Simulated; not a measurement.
# Fe3NbS4, r2SCAN0: a self-consistent calculation at fixed positions

Program: an electronic-structure code (development build), plane waves with its own PAW datasets. The cell is a known structure type with other elements put in, at an estimated volume. It was generated, and needn't be a real material.

## Input

Lengths are in Å, energies in eV and positions fractional. Keys for the starting density, mixing and convergence are left out.

```yaml
crystal:
  lattice:
    - [5.38487714, 0.0, 0.0]
    - [0.0, 5.38487714, 0.0]
    - [0.0, 0.0, 5.38487714]
  atoms:
    - { symbol: Fe, position: [0.5, 0.0, 0.0] }
    - { symbol: Fe, position: [0.0, 0.5, 0.0] }
    - { symbol: Fe, position: [0.0, 0.0, 0.5] }
    - { symbol: Nb, position: [0.0, 0.0, 0.0] }
    - { symbol: S, position: [0.2426, 0.2426, 0.2426] }
    - { symbol: S, position: [0.2426, 0.7574, 0.7574] }
    - { symbol: S, position: [0.7574, 0.7574, 0.2426] }
    - { symbol: S, position: [0.7574, 0.2426, 0.7574] }
kpoints:
  mp_grid: { grid: [2, 2, 2], shift: [0, 0, 0] }
magnetization:
  spin_polarized: false
scf:
  occupations: { method: gaussian, width: 0.1636 }
hamiltonian:
  pseudopotentials: { kind: paw }
  xc: r2scan0
basis:
  ecutwfc: 500
```

## Result

The hybrid ran on the mesh above. Its free energy and density were then corrected to a 4×4×4 mesh, by adding the change that an r2SCAN run showed between the two meshes.

- Free energy: -21631.8850 eV per cell, -2703.9856 eV per atom (its zero depends on the PAW datasets)
- Valence electrons: 85
- k-points at the start of the run: 4
- Spin: not polarised

Electrons near each atom are the smooth valence density's integral over a sphere (radii in Å: Fe 1.40, Nb 1.40, S 1.32). The spheres may overlap, only waves up to 11 Å⁻¹ are summed, and the values aren't ionic charges.

| Atom | Electrons |
|---|---|
| Fe 1 | 15.89 |
| Fe 2 | 15.89 |
| Fe 3 | 15.89 |
| Nb 4 | 12.11 |
| S 5 | 5.60 |
| S 6 | 5.60 |
| S 7 | 5.60 |
| S 8 | 5.60 |

Long-wave Fourier components of the smooth valence density, as its integral over the cell times exp(-iG·r), in electrons:

| h k l | d, Å | Re | Im |
|---|---|---|---|
| 0 0 1 | 5.385 | 25.4 | 0.00 |
| 0 1 0 | 5.385 | 25.4 | 0.00 |
| 1 0 0 | 5.385 | 25.4 | 0.00 |
| 0 1 1 | 3.808 | -4.28 | 0.00 |
| 0 1 -1 | 3.808 | -4.28 | 0.00 |
| 1 0 1 | 3.808 | -4.28 | 0.00 |
| 1 0 -1 | 3.808 | -4.28 | 0.00 |
| 1 1 0 | 3.808 | -4.28 | 0.00 |
| 1 -1 0 | 3.808 | -4.28 | 0.00 |
| 1 1 1 | 3.109 | -27.9 | 10.9 |
| 1 1 -1 | 3.109 | -27.9 | -10.9 |
| 1 -1 1 | 3.109 | -27.9 | -10.9 |
| 1 -1 -1 | 3.109 | -27.9 | 10.9 |
| 0 0 2 | 2.692 | 29.8 | 0.00 |

This state isn't known to be the ground state.
